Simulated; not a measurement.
# Si2C4Ti6, PBE: a self-consistent calculation at fixed positions

Program: an electronic-structure code (development build), plane waves with its own PAW datasets. The cell is a slab in vacuum. It was generated, and needn't be a real material.

## Input

Lengths are in Å, energies in eV and positions fractional. Keys for the starting density, mixing and convergence are left out.

```yaml
crystal:
  lattice:
    - [3.052634, 0.0, 0.0]
    - [1.537998, -2.63575, 0.0]
    - [0.0, 0.0, 29.28699]
  atoms:
    - { symbol: Si, position: [0.151629, 0.979659, 0.210909] }
    - { symbol: Si, position: [0.129846, 0.881249, 0.499476] }
    - { symbol: C, position: [0.536941, 0.174781, 0.402599] }
    - { symbol: C, position: [0.730597, 0.632554, 0.094441] }
    - { symbol: C, position: [0.393033, 0.289665, 0.01222] }
    - { symbol: C, position: [0.796508, 0.60633, 0.313817] }
    - { symbol: Ti, position: [0.352235, 0.402258, 0.138335] }
    - { symbol: Ti, position: [0.750158, 0.64127, 0.442952] }
    - { symbol: Ti, position: [0.434166, 0.223739, 0.279134] }
    - { symbol: Ti, position: [0.098709, 0.467871, 0.579574] }
    - { symbol: Ti, position: [0.05466, 0.03729, 0.05985] }
    - { symbol: Ti, position: [0.150192, 0.940772, 0.359322] }
kpoints:
  mp_grid: { grid: [7, 7, 1], shift: [0.5, 0.5, 0.0] }
magnetization:
  spin_polarized: false
scf:
  occupations: { method: fermi_dirac }
  lower_state_search: "off"
hamiltonian:
  pseudopotentials: { kind: paw }
  xc: pbe
basis:
  ecutwfc: 420
```

## Result

- Free energy: -17273.2575 eV per cell, -1439.4381 eV per atom (its zero depends on the PAW datasets)
- Energy extrapolated to zero smearing: -17273.0927 eV per cell
- Valence electrons: 96
- k-points at the start of the run: 25
- Spin: not polarised

Electrons near each atom are the smooth valence density's integral over a sphere (radii in Å: Si 1.40, C 1.06, Ti 1.40). The spheres may overlap, only waves up to 11 Å⁻¹ are summed, and the values aren't ionic charges.

| Atom | Electrons |
|---|---|
| Si 1 | 3.36 |
| Si 2 | 3.54 |
| C 3 | 4.04 |
| C 4 | 4.10 |
| C 5 | 3.28 |
| C 6 | 4.08 |
| Ti 7 | 11.28 |
| Ti 8 | 11.83 |
| Ti 9 | 11.70 |
| Ti 10 | 10.63 |
| Ti 11 | 11.82 |
| Ti 12 | 11.55 |

Long-wave Fourier components of the smooth valence density, as its integral over the cell times exp(-iG·r), in electrons:

| h k l | d, Å | Re | Im |
|---|---|---|---|
| 0 0 1 | 29.287 | -13.1 | -45.2 |
| 0 0 2 | 14.643 | 12.9 | -5.44 |
| 0 0 3 | 9.762 | 6.33 | -14.7 |
| 0 0 4 | 7.322 | -11.6 | -20.0 |
| 0 0 5 | 5.857 | -1.73 | -2.17 |
| 0 0 6 | 4.881 | -13.7 | 6.41 |
| 0 0 7 | 4.184 | 15.6 | -6.95 |
| 0 0 8 | 3.661 | -7.66 | 0.19 |
| 0 0 9 | 3.254 | -2.30 | -14.5 |
| 0 0 10 | 2.929 | -10.4 | 10.7 |
| 0 0 11 | 2.663 | 0.45 | 1.34 |
| 1 1 0 | 2.647 | -6.59 | 3.65 |
| 1 0 0 | 2.637 | 3.06 | -10.2 |
| 1 1 1 | 2.636 | 13.3 | 1.18 |

This state isn't known to be the ground state.
